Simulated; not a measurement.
# Os4Sc2, r2SCAN with spin-orbit coupling: a self-consistent calculation at fixed positions

Program: an electronic-structure code (development build), plane waves with its own PAW datasets. The cell is a known structure type with other elements put in, at an estimated volume. It was generated, and needn't be a real material.

## Input

Lengths are in Å, energies in eV and positions fractional. Keys for the starting density, mixing and convergence are left out.

```yaml
crystal:
  lattice:
    - [0.0, 3.667233, 3.667233]
    - [3.667233, 0.0, 3.667233]
    - [3.667233, 3.667233, 0.0]
  atoms:
    - { symbol: Os, position: [0.625, 0.625, 0.625] }
    - { symbol: Os, position: [0.125, 0.625, 0.625] }
    - { symbol: Os, position: [0.625, 0.625, 0.125] }
    - { symbol: Os, position: [0.625, 0.125, 0.625] }
    - { symbol: Sc, position: [0.0, 0.0, 0.0] }
    - { symbol: Sc, position: [0.25, 0.25, 0.25] }
kpoints:
  mp_grid: { grid: [4, 4, 4], shift: [0.0, 0.0, 0.0] }
magnetization:
  noncollinear: true
  spin_orbit: true
scf:
  occupations: { method: fermi_dirac }
hamiltonian:
  pseudopotentials: { kind: paw_fr }
  xc: r2scan
basis:
  ecutwfc: 500
```

## Result

- Free energy: -49774.0643 eV per cell, -8295.6774 eV per atom (its zero depends on the PAW datasets)
- Energy extrapolated to zero smearing: -49773.9660 eV per cell
- Valence electrons: 86
- k-points at the start of the run: 8
- Spin: spinor wavefunctions, with every site's spin moment under 0.01 μB

Electrons near each atom are the smooth valence density's integral over a sphere (radii in Å: Os 1.40, Sc 1.40). The spheres may overlap, only waves up to 11 Å⁻¹ are summed, and the values aren't ionic charges.

| Atom | Electrons |
|---|---|
| Os 1 | 15.18 |
| Os 2 | 15.18 |
| Os 3 | 15.18 |
| Os 4 | 15.18 |
| Sc 5 | 9.59 |
| Sc 6 | 9.59 |

Long-wave Fourier components of the smooth valence density, as the integral over the cell of the density times exp(-iG·r), in electrons:

| h k l | d, Å | Re | Im |
|---|---|---|---|
| 0 0 1 | 4.235 | -8.76 | 8.76 |
| 0 1 0 | 4.235 | -8.76 | 8.76 |
| 1 0 0 | 4.235 | -8.76 | 8.76 |
| 1 1 1 | 4.235 | -8.76 | -8.76 |
| 0 1 -1 | 2.593 | 10.9 | 0.00 |
| 1 0 -1 | 2.593 | 10.9 | 0.00 |
| 1 1 2 | 2.593 | 10.9 | 0.00 |
| 1 2 1 | 2.593 | 10.9 | 0.00 |
| 1 -1 0 | 2.593 | 10.9 | 0.00 |
| 2 1 1 | 2.593 | 10.9 | 0.00 |
| 0 1 2 | 2.211 | 13.2 | 13.2 |
| 0 2 1 | 2.211 | 13.2 | 13.2 |
| 1 0 2 | 2.211 | 13.2 | 13.2 |
| 1 1 -1 | 2.211 | 13.2 | -13.2 |

This state isn't known to be the ground state.
